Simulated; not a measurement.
# Te4Au2I2, PBE: a self-consistent calculation at fixed positions

Program: an electronic-structure code (development build), plane waves with its own PAW datasets. The cell is a crystal's, with a point defect. It was generated, and needn't be a real material.

## Input

Lengths are in Å, energies in eV and positions fractional. Keys for the starting density, mixing and convergence are left out.

```yaml
crystal:
  lattice:
    - [4.11617, 0.012403, 0.021909]
    - [0.038466, 12.894813, -0.007772]
    - [0.025609, -0.002929, 4.833919]
  atoms:
    - { symbol: Te, position: [0.482076, 0.069523, 0.176089] }
    - { symbol: Te, position: [0.603185, 0.435471, 0.144103] }
    - { symbol: Te, position: [0.539975, 0.931768, 0.82669] }
    - { symbol: Au, position: [0.443851, 0.578143, 0.798261] }
    - { symbol: Au, position: [0.005209, 0.988336, 0.484798] }
    - { symbol: Te, position: [0.03549, 0.498238, 0.503961] }
    - { symbol: I, position: [0.054183, 0.245321, 0.758034] }
    - { symbol: I, position: [0.013038, 0.752785, 0.224259] }
kpoints:
  mp_grid: { grid: [5, 2, 4], shift: [0.5, 0.0, 0.0] }
magnetization:
  spin_polarized: false
scf:
  occupations: { method: fermi_dirac, width: 0.0418 }
  lower_state_search: "off"
hamiltonian:
  pseudopotentials: { kind: paw }
  xc: pbe
basis:
  ecutwfc: 420
```

## Result

- Free energy: -69242.1878 eV per cell, -8655.2735 eV per atom (its zero depends on the PAW datasets)
- Energy extrapolated to zero smearing: -69242.1778 eV per cell
- Valence electrons: 136
- k-points at the start of the run: 22
- Spin: not polarised

Electrons near each atom are the smooth valence density's integral over a sphere (radii in Å: Te 1.40, Au 1.40, I 1.40). The spheres may overlap, only waves up to 11 Å⁻¹ are summed, and the values aren't ionic charges.

| Atom | Electrons |
|---|---|
| Te 1 | 14.18 |
| Te 2 | 14.10 |
| Te 3 | 14.19 |
| Au 4 | 17.91 |
| Au 5 | 17.88 |
| Te 6 | 14.19 |
| I 7 | 15.03 |
| I 8 | 15.02 |

Long-wave Fourier components of the smooth valence density, as its integral over the cell times exp(-iG·r), in electrons:

| h k l | d, Å | Re | Im |
|---|---|---|---|
| 0 1 0 | 12.895 | 1.32 | 3.69 |
| 0 2 0 | 6.447 | 37.5 | -1.72 |
| 0 0 1 | 4.834 | -1.29 | 3.80 |
| 0 1 -1 | 4.528 | -10.3 | 5.23 |
| 0 1 1 | 4.524 | 3.22 | -5.82 |
| 0 3 0 | 4.298 | 1.53 | 6.28 |
| 1 0 0 | 4.116 | 4.67 | -4.69 |
| 1 1 0 | 3.928 | 3.64 | 0.44 |
| 1 -1 0 | 3.914 | 3.20 | 2.22 |
| 0 2 -1 | 3.870 | -17.5 | -0.90 |
| 0 2 1 | 3.865 | -10.3 | -0.36 |
| 1 2 0 | 3.479 | -36.0 | 11.1 |
| 1 -2 0 | 3.460 | -13.5 | -1.59 |
| 0 4 0 | 3.224 | 34.9 | 2.91 |

This state isn't known to be the ground state.
